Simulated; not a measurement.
# Cu2Rh2S4, r2SCAN +U with spin-orbit coupling: a self-consistent calculation at fixed positions

Program: an electronic-structure code (development build), plane waves with its own PAW datasets. The cell is a known structure type with other elements put in, at an estimated volume. It was generated, and needn't be a real material.

## Input

Lengths are in Å, energies in eV and positions fractional. Keys for the starting density, mixing and convergence are left out.

```yaml
crystal:
  lattice:
    - [0.0, 5.367028, 0.0]
    - [5.367028, 0.0, 0.0]
    - [2.683514, 2.683514, -5.288128]
  atoms:
    - { symbol: Cu, position: [0.0, 0.0, 0.0], spin: 1, spin_axis: [0.41228, 0.41228, -0.81244] }
    - { symbol: Cu, position: [0.75, 0.25, 0.5], spin: 1, spin_axis: [0.41228, 0.41228, -0.81244] }
    - { symbol: Rh, position: [0.5, 0.5, 0.0], spin: 1, spin_axis: [0.41228, 0.41228, -0.81244] }
    - { symbol: Rh, position: [0.25, 0.75, 0.5], spin: 1, spin_axis: [0.41228, 0.41228, -0.81244] }
    - { symbol: S, position: [0.375, 0.3824, 0.75] }
    - { symbol: S, position: [0.6176, 0.125, 0.25] }
    - { symbol: S, position: [0.875, 0.8676, 0.75] }
    - { symbol: S, position: [0.1324, 0.625, 0.25] }
kpoints:
  mp_grid: { grid: [4, 4, 4], shift: [0.0, 0.0, 0.5] }
magnetization:
  noncollinear: true
  spin_orbit: true
scf:
  occupations: { method: fermi_dirac, width: 0.0407 }
hamiltonian:
  pseudopotentials: { kind: paw_fr }
  xc: r2scan
  hubbard:
    projectors: all-electron-ortho-atomic
    sites: [{ species: Cu, l: d, u_eff: 1.97 }]
basis:
  ecutwfc: 500
```

## Result

- Free energy: -29699.5654 eV per cell, -3712.4457 eV per atom (its zero depends on the PAW datasets)
- Energy extrapolated to zero smearing: -29699.5434 eV per cell
- Valence electrons: 96
- k-points at the start of the run: 32
- Spin: spinor wavefunctions, with every site's spin moment under 0.01 μB

Electrons near each atom are the smooth valence density's integral over a sphere (radii in Å: Cu 1.40, Rh 1.40, S 1.32). The spheres may overlap, only waves up to 11 Å⁻¹ are summed, and the values aren't ionic charges.

| Atom | Electrons |
|---|---|
| Cu 1 | 18.66 |
| Cu 2 | 18.66 |
| Rh 3 | 16.42 |
| Rh 4 | 16.42 |
| S 5 | 5.50 |
| S 6 | 5.50 |
| S 7 | 5.50 |
| S 8 | 5.50 |

Eigenvalues of the Hubbard occupation matrices (spin and orbital together):

- Cu 1 3d: 0.96 0.96 0.96 0.96 0.97 0.97 0.98 0.98 0.99 0.99
- Cu 2 3d: 0.96 0.96 0.96 0.96 0.97 0.97 0.98 0.98 0.99 0.99

Long-wave Fourier components of the smooth valence density, as its integral over the cell times exp(-iG·r), in electrons:

| h k l | d, Å | Re | Im |
|---|---|---|---|
| 0 1 0 | 4.786 | 2.71 | -2.71 |
| 0 1 1 | 4.786 | 2.71 | 2.71 |
| 1 0 0 | 4.786 | 2.71 | 2.71 |
| 1 0 1 | 4.786 | 2.71 | -2.71 |
| 1 1 0 | 3.083 | 51.2 | 10.8 |
| 1 1 2 | 3.083 | 51.2 | -10.8 |
| 1 -1 1 | 3.083 | 51.2 | 10.8 |
| 1 -1 -1 | 3.083 | 51.2 | -10.8 |
| 0 1 2 | 2.947 | 4.17 | -4.17 |
| 0 1 -1 | 2.947 | 4.17 | 4.17 |
| 1 0 2 | 2.947 | 4.17 | 4.17 |
| 1 0 -1 | 2.947 | 4.17 | -4.17 |
| 0 2 1 | 2.683 | 38.7 | 0.00 |
| 2 0 1 | 2.683 | 38.7 | 0.00 |

This state isn't known to be the ground state.
